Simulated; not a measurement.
# FeSnCu2S4, r2SCAN +U: a self-consistent calculation at fixed positions

Program: an electronic-structure code (development build), plane waves with its own PAW datasets. The cell is strained, with displaced atoms. It was generated, and needn't be a real material.

## Input

Lengths are in Å, energies in eV and positions fractional. Keys for the starting density, mixing and convergence are left out.

```yaml
crystal:
  lattice:
    - [-0.017624, 5.490592, -0.025289]
    - [5.537848, -0.017624, -0.014489]
    - [2.774342, 2.761322, -5.297574]
  atoms:
    - { symbol: Fe, position: [0.008817, 0.030737, 0.996155] }
    - { symbol: Sn, position: [0.552731, 0.518067, 0.958344] }
    - { symbol: Cu, position: [0.228698, 0.764098, 0.469709] }
    - { symbol: Cu, position: [0.755635, 0.228513, 0.539595] }
    - { symbol: S, position: [0.381661, 0.370402, 0.715014] }
    - { symbol: S, position: [0.678368, 0.118658, 0.227439] }
    - { symbol: S, position: [0.876243, 0.870278, 0.736765] }
    - { symbol: S, position: [0.088543, 0.622362, 0.287953] }
kpoints:
  mp_grid: { grid: [4, 4, 4], shift: [0.5, 0.5, 0.0] }
magnetization:
  spin_polarized: true
scf:
  occupations: { method: fermi_dirac, width: 0.0287 }
hamiltonian:
  pseudopotentials: { kind: paw }
  xc: r2scan
  hubbard:
    projectors: all-electron-ortho-atomic
    sites: [{ species: Fe, l: d, u_eff: 1.48 }]
basis:
  ecutwfc: 500
```

## Result

- Free energy: -27411.4209 eV per cell, -3426.4276 eV per atom (its zero depends on the PAW datasets)
- Energy extrapolated to zero smearing: -27411.4209 eV per cell
- Valence electrons: 92
- k-points at the start of the run: 32
- Spin: collinear
- Total spin moment of the cell: about 4.0 μB

Electrons near each atom are the smooth valence density's integral over a sphere (radii in Å: Fe 1.40, Sn 1.40, Cu 1.40, S 1.32). The spheres may overlap, only waves up to 11 Å⁻¹ are summed, and the values aren't ionic charges. The spin moments are the program's own, from other spheres that don't overlap.

| Atom | Electrons | Spin moment, μB |
|---|---|---|
| Fe 1 | 15.66 | 3.10 |
| Sn 2 | 12.42 | 0.00 |
| Cu 3 | 18.83 | 0.05 |
| Cu 4 | 18.88 | 0.06 |
| S 5 | 5.49 | 0.05 |
| S 6 | 5.58 | 0.05 |
| S 7 | 5.78 | 0.03 |
| S 8 | 5.53 | 0.04 |

Eigenvalues of the Hubbard occupation matrices (spin up; spin down):

- Fe 1 3d: 0.97 0.98 0.98 0.99 0.99; 0.08 0.12 0.18 0.24 0.90

Long-wave Fourier components of the smooth valence density, as the integral over the cell of the density times exp(-iG·r), in electrons:

| h k l | d, Å | Re | Im |
|---|---|---|---|
| 0 0 1 | 5.277 | -10.5 | 4.20 |
| 0 1 1 | 4.915 | 8.04 | -4.75 |
| 0 1 0 | 4.893 | 6.49 | -1.25 |
| 1 0 1 | 4.889 | -6.52 | -0.18 |
| 1 0 0 | 4.852 | 8.01 | 4.65 |
| 1 -1 0 | 3.912 | -9.05 | -0.94 |
| 1 1 1 | 3.886 | -9.47 | -7.70 |
| 1 -1 1 | 3.147 | 47.3 | 13.5 |
| 1 1 2 | 3.145 | 48.1 | -12.3 |
| 1 -1 -1 | 3.138 | 47.3 | -11.4 |
| 1 1 0 | 3.114 | 48.3 | 6.83 |
| 0 1 2 | 2.977 | -7.74 | -5.58 |
| 1 0 2 | 2.975 | 17.9 | -1.16 |
| 0 1 -1 | 2.962 | -4.87 | -0.40 |

This state isn't known to be the ground state.
